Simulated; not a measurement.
# Ag2Na8S4N2O6, PBEsol: a self-consistent calculation at fixed positions

Program: an electronic-structure code (development build), plane waves with its own PAW datasets. The cell is a stack of two films. It was generated, and needn't be a real material.

## Input

Lengths are in Å, energies in eV and positions fractional. Keys for the starting density, mixing and convergence are left out.

```yaml
crystal:
  lattice:
    - [6.621257, -0.049385, 0.013921]
    - [-0.042497, 5.735915, 0.050322]
    - [0.024141, 0.101417, 11.553306]
  atoms:
    - { symbol: Ag, position: [0.417425, 0.517496, 0.556363] }
    - { symbol: Ag, position: [0.904591, 0.521549, 0.560586] }
    - { symbol: Na, position: [0.636956, 0.00276, 0.552646] }
    - { symbol: Na, position: [0.128992, 0.011005, 0.550021] }
    - { symbol: S, position: [0.921397, 0.305528, 0.089337] }
    - { symbol: S, position: [0.418963, 0.257504, 0.395494] }
    - { symbol: S, position: [0.91198, 0.774123, 0.383934] }
    - { symbol: S, position: [0.400673, 0.744423, 0.095096] }
    - { symbol: Na, position: [0.163273, 0.979037, 0.208208] }
    - { symbol: Na, position: [0.657223, 0.53976, 0.244862] }
    - { symbol: Na, position: [0.170668, 0.524523, 0.26009] }
    - { symbol: Na, position: [0.660468, 0.023284, 0.215928] }
    - { symbol: Na, position: [0.778778, 0.582102, 0.841121] }
    - { symbol: Na, position: [0.275267, 0.05217, 0.87224] }
    - { symbol: "N", position: [0.370297, 0.533894, 0.705402] }
    - { symbol: "N", position: [0.881607, 0.028121, 0.701854] }
    - { symbol: O, position: [0.601603, 0.174801, 0.918692] }
    - { symbol: O, position: [0.45616, 0.684156, 0.770582] }
    - { symbol: O, position: [0.368966, 0.302851, 0.712042] }
    - { symbol: O, position: [0.960802, 0.932641, 0.771991] }
    - { symbol: O, position: [0.119414, 0.42872, 0.930366] }
    - { symbol: O, position: [0.872531, 0.313487, 0.717525] }
kpoints:
  mp_grid: { grid: [3, 3, 2], shift: [0.5, 0.5, 0.0] }
magnetization:
  spin_polarized: false
scf:
  occupations: { method: fermi_dirac }
  lower_state_search: "off"
hamiltonian:
  pseudopotentials: { kind: paw }
  xc: pbesol
basis:
  ecutwfc: 420
```

## Result

- Free energy: -34502.3772 eV per cell, -1568.2899 eV per atom (its zero depends on the PAW datasets)
- Energy extrapolated to zero smearing: -34502.1245 eV per cell
- Valence electrons: 180
- k-points at the start of the run: 10
- Spin: not polarised

Electrons near each atom are the smooth valence density's integral over a sphere (radii in Å: Ag 1.40, Na 1.40, S 1.32, N 1.02, O 0.95). The spheres may overlap, only waves up to 11 Å⁻¹ are summed, and the values aren't ionic charges.

| Atom | Electrons |
|---|---|
| Ag 1 | 18.64 |
| Ag 2 | 18.00 |
| Na 3 | 8.29 |
| Na 4 | 8.27 |
| S 5 | 4.97 |
| S 6 | 5.31 |
| S 7 | 5.29 |
| S 8 | 5.14 |
| Na 9 | 8.40 |
| Na 10 | 8.37 |
| Na 11 | 8.38 |
| Na 12 | 8.29 |
| Na 13 | 8.29 |
| Na 14 | 8.26 |
| N 15 | 5.98 |
| N 16 | 5.89 |
| O 17 | 5.24 |
| O 18 | 5.84 |
| O 19 | 5.80 |
| O 20 | 6.23 |
| O 21 | 5.23 |
| O 22 | 5.49 |

Long-wave Fourier components of the smooth valence density, as its integral over the cell times exp(-iG·r), in electrons:

| h k l | d, Å | Re | Im |
|---|---|---|---|
| 0 0 1 | 11.552 | -28.5 | 22.1 |
| 1 0 0 | 6.621 | -1.01 | -0.36 |
| 0 0 2 | 5.776 | -11.3 | -20.2 |
| 1 0 1 | 5.755 | -1.58 | -2.22 |
| 0 1 0 | 5.735 | -21.6 | -2.22 |
| 1 0 -1 | 5.733 | 2.37 | -3.92 |
| 0 1 1 | 5.173 | 25.0 | -13.8 |
| 0 1 -1 | 5.101 | 10.4 | 2.61 |
| 1 -1 0 | 4.367 | 7.18 | -2.96 |
| 1 0 2 | 4.362 | 1.17 | -3.19 |
| 1 0 -2 | 4.343 | -2.36 | -2.36 |
| 1 1 0 | 4.303 | 2.44 | -1.83 |
| 0 1 2 | 4.106 | -6.25 | 2.87 |
| 1 -1 -1 | 4.099 | -13.0 | -8.38 |

This state isn't known to be the ground state.
